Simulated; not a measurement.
# Cl8Pa2, PBE: a self-consistent calculation at fixed positions

Program: an electronic-structure code (development build), plane waves with its own PAW datasets. The cell matches entry 4031206 of the Crystallography Open Database, at 1.041 times its volume per atom.

## Input

Lengths are in Å, energies in eV and positions fractional. Keys for the starting density, mixing and convergence are left out.

```yaml
crystal:
  lattice:
    - [-4.244752, 4.244752, 3.790735]
    - [4.244752, -4.244752, 3.790735]
    - [4.244752, 4.244752, -3.790735]
  atoms:
    - { symbol: Cl, position: [0.352, 0.795, 0.557] }
    - { symbol: Cl, position: [0.795, 0.738, 0.443] }
    - { symbol: Cl, position: [0.738, 0.795, 0.943] }
    - { symbol: Cl, position: [0.795, 0.352, 0.057] }
    - { symbol: Cl, position: [0.648, 0.205, 0.443] }
    - { symbol: Cl, position: [0.205, 0.648, 0.943] }
    - { symbol: Cl, position: [0.262, 0.205, 0.057] }
    - { symbol: Cl, position: [0.205, 0.262, 0.557] }
    - { symbol: Pa, position: [0.125, 0.875, 0.25] }
    - { symbol: Pa, position: [0.875, 0.125, 0.75] }
kpoints:
  mp_grid: { grid: [3, 3, 3], shift: [0.0, 0.0, 0.0] }
magnetization:
  spin_polarized: false
scf:
  occupations: { method: fermi_dirac }
  lower_state_search: "off"
hamiltonian:
  pseudopotentials: { kind: paw }
  xc: pbe
basis:
  ecutwfc: 420
```

## Result

- Free energy: -35950.1811 eV per cell, -3595.0181 eV per atom (its zero depends on the PAW datasets)
- Energy extrapolated to zero smearing: -35949.8876 eV per cell
- Valence electrons: 82
- k-points at the start of the run: 6
- Spin: not polarised

Electrons near each atom are the smooth valence density's integral over a sphere (radii in Å: Cl 1.28, Pa 1.40). The spheres may overlap, only waves up to 11 Å⁻¹ are summed, and the values aren't ionic charges.

| Atom | Electrons |
|---|---|
| Cl 1 | 6.23 |
| Cl 2 | 6.23 |
| Cl 3 | 6.23 |
| Cl 4 | 6.23 |
| Cl 5 | 6.23 |
| Cl 6 | 6.23 |
| Cl 7 | 6.23 |
| Cl 8 | 6.23 |
| Pa 9 | 9.59 |
| Pa 10 | 9.59 |

Long-wave Fourier components of the smooth valence density, as its integral over the cell times exp(-iG·r), in electrons:

| h k l | d, Å | Re | Im |
|---|---|---|---|
| 0 1 0 | 5.655 | 11.7 | 0.00 |
| 0 1 -1 | 5.655 | -11.7 | 0.00 |
| 1 0 0 | 5.655 | 11.7 | 0.00 |
| 1 0 -1 | 5.655 | 11.7 | 0.00 |
| 1 -1 1 | 4.245 | -19.4 | 0.00 |
| 1 -1 -1 | 4.245 | 19.4 | 0.00 |
| 0 1 1 | 3.395 | -0.92 | 0.00 |
| 0 1 -2 | 3.395 | 0.92 | 0.00 |
| 1 0 1 | 3.395 | 0.92 | 0.00 |
| 1 0 -2 | 3.395 | 0.92 | 0.00 |
| 1 -2 0 | 3.395 | 0.92 | 0.00 |
| 1 -2 1 | 3.395 | 0.92 | 0.00 |
| 2 -1 0 | 3.395 | 0.92 | 0.00 |
| 2 -1 -1 | 3.395 | -0.92 | 0.00 |

This state isn't known to be the ground state.
